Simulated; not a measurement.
# Pb4Te4Pd6, r2SCAN: a self-consistent calculation at fixed positions

Program: an electronic-structure code (development build), plane waves with its own PAW datasets. The cell is strained, with displaced atoms. It was generated, and needn't be a real material.

## Input

Lengths are in Å, energies in eV and positions fractional. Keys for the starting density, mixing and convergence are left out.

```yaml
crystal:
  lattice:
    - [8.472883, 0.040731, -0.008076]
    - [0.028127, 5.914372, -0.036433]
    - [-0.005933, -0.03876, 6.297158]
  atoms:
    - { symbol: Pb, position: [0.253349, 0.760802, 0.788201] }
    - { symbol: Pb, position: [0.750132, 0.247025, 0.204161] }
    - { symbol: Pb, position: [0.238454, 0.252967, 0.274422] }
    - { symbol: Pb, position: [0.753361, 0.779656, 0.752574] }
    - { symbol: Te, position: [0.956675, 0.227556, 0.663508] }
    - { symbol: Te, position: [0.560273, 0.226407, 0.658585] }
    - { symbol: Te, position: [0.468622, 0.773094, 0.348237] }
    - { symbol: Te, position: [0.043245, 0.74856, 0.324235] }
    - { symbol: Pd, position: [0.255513, 0.254657, 0.789116] }
    - { symbol: Pd, position: [0.749494, 0.75507, 0.217088] }
    - { symbol: Pd, position: [0.996471, 3.2e-05, 0.015129] }
    - { symbol: Pd, position: [0.488586, 0.522078, 0.002427] }
    - { symbol: Pd, position: [0.494796, 0.984918, 0.999915] }
    - { symbol: Pd, position: [0.009838, 0.496057, 0.995694] }
kpoints:
  mp_grid: { grid: [2, 3, 3], shift: [0.5, 0.0, 0.5] }
magnetization:
  spin_polarized: false
scf:
  occupations: { method: gaussian, width: 0.0341 }
  lower_state_search: "off"
hamiltonian:
  pseudopotentials: { kind: paw }
  xc: r2scan
basis:
  ecutwfc: 500
```

## Result

- Free energy: -117581.7979 eV per cell, -8398.6999 eV per atom (its zero depends on the PAW datasets)
- Energy extrapolated to zero smearing: -117581.7979 eV per cell
- Valence electrons: 228
- k-points at the start of the run: 9
- Spin: not polarised

Electrons near each atom are the smooth valence density's integral over a sphere (radii in Å: Pb 1.40, Te 1.40, Pd 1.40). The spheres may overlap, only waves up to 11 Å⁻¹ are summed, and the values aren't ionic charges.

| Atom | Electrons |
|---|---|
| Pb 1 | 12.03 |
| Pb 2 | 11.99 |
| Pb 3 | 11.93 |
| Pb 4 | 11.97 |
| Te 5 | 14.19 |
| Te 6 | 14.14 |
| Te 7 | 14.24 |
| Te 8 | 14.27 |
| Pd 9 | 17.35 |
| Pd 10 | 17.47 |
| Pd 11 | 17.52 |
| Pd 12 | 17.35 |
| Pd 13 | 17.48 |
| Pd 14 | 17.43 |

Long-wave Fourier components of the smooth valence density, as its integral over the cell times exp(-iG·r), in electrons:

| h k l | d, Å | Re | Im |
|---|---|---|---|
| 1 0 0 | 8.473 | 0.55 | 0.15 |
| 0 0 1 | 6.297 | 47.5 | -1.36 |
| 0 1 0 | 5.914 | 8.79 | 3.24 |
| 1 0 -1 | 5.058 | -15.7 | 0.43 |
| 1 0 1 | 5.050 | 18.6 | -4.10 |
| 1 1 0 | 4.871 | -18.0 | 0.53 |
| 1 -1 0 | 4.828 | 14.0 | 9.95 |
| 0 1 -1 | 4.337 | -32.4 | 2.30 |
| 0 1 1 | 4.285 | 27.3 | 5.70 |
| 2 0 0 | 4.236 | 29.1 | -1.41 |
| 1 1 -1 | 3.874 | -3.69 | -1.97 |
| 1 -1 1 | 3.848 | 5.28 | 1.19 |
| 1 1 1 | 3.832 | -7.10 | 0.73 |
| 1 -1 -1 | 3.815 | 9.03 | 5.63 |

This state isn't known to be the ground state.
